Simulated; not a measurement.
# Sc6Sn2B2, a composed functional: a self-consistent calculation at fixed positions

Program: an electronic-structure code (development build), plane waves with its own PAW datasets. The cell is disordered. It was generated, and needn't be a real material.

## Input

Lengths are in Å, energies in eV and positions fractional. Keys for the starting density, mixing and convergence are left out.

```yaml
crystal:
  lattice:
    - [6.351512, 0.252172, 0.741002]
    - [1.503841, 5.801923, 0.072444]
    - [-0.459688, -0.275804, 5.801323]
  atoms:
    - { symbol: Sc, position: [0.181497, 0.724078, 0.315598] }
    - { symbol: Sc, position: [0.928467, 0.156528, 0.098365] }
    - { symbol: Sc, position: [0.494463, 0.065794, 0.99083] }
    - { symbol: Sc, position: [0.577393, 0.542483, 0.907927] }
    - { symbol: Sc, position: [0.497555, 0.287209, 0.471953] }
    - { symbol: Sc, position: [0.086959, 0.500776, 0.796011] }
    - { symbol: Sn, position: [0.585603, 0.794475, 0.423629] }
    - { symbol: Sn, position: [0.858094, 0.961205, 0.663284] }
    - { symbol: B, position: [0.224357, 0.851756, 0.866708] }
    - { symbol: B, position: [0.873429, 0.58338, 0.177366] }
kpoints:
  mp_grid: { grid: [3, 3, 3], shift: [0.0, 0.0, 0.0] }
magnetization:
  spin_polarized: false
scf:
  occupations: { method: tetrahedron }
  lower_state_search: "off"
hamiltonian:
  pseudopotentials: { kind: paw }
  xc:
    exchange: { pbe: { weight: 1.0, kappa: 0.708, mu: 0.1733 } }
    correlation: lda
basis:
  ecutwfc: 420
```

## Result

- Free energy: -25257.7680 eV per cell, -2525.7768 eV per atom (its zero depends on the PAW datasets)
- Valence electrons: 100
- k-points at the start of the run: 14
- Spin: not polarised

Electrons near each atom are the smooth valence density's integral over a sphere (radii in Å: Sc 1.40, Sn 1.40, B 1.15). The spheres may overlap, only waves up to 11 Å⁻¹ are summed, and the values aren't ionic charges.

| Atom | Electrons |
|---|---|
| Sc 1 | 9.61 |
| Sc 2 | 9.61 |
| Sc 3 | 9.61 |
| Sc 4 | 9.61 |
| Sc 5 | 9.63 |
| Sc 6 | 9.56 |
| Sn 7 | 12.53 |
| Sn 8 | 12.59 |
| B 9 | 2.53 |
| B 10 | 2.60 |

Long-wave Fourier components of the smooth valence density, as its integral over the cell times exp(-iG·r), in electrons:

| h k l | d, Å | Re | Im |
|---|---|---|---|
| 1 0 0 | 6.119 | -7.28 | 9.36 |
| 0 0 1 | 5.809 | 0.55 | 3.27 |
| 0 1 0 | 5.726 | 5.83 | 8.72 |
| 1 1 0 | 4.963 | 3.88 | 11.7 |
| 1 0 1 | 4.329 | 1.70 | 2.90 |
| 0 1 -1 | 4.221 | -6.42 | -8.37 |
| 1 0 -1 | 4.106 | 9.96 | -6.93 |
| 0 1 1 | 3.949 | -0.14 | -13.1 |
| 1 1 -1 | 3.801 | 10.2 | -8.51 |
| 1 1 1 | 3.746 | -7.19 | -15.3 |
| 1 -1 0 | 3.681 | -1.91 | 9.00 |
| 1 -1 1 | 3.220 | -9.50 | 4.96 |
| 2 1 0 | 3.099 | 15.0 | 6.04 |
| 2 0 0 | 3.059 | 20.1 | -8.28 |

This state isn't known to be the ground state.
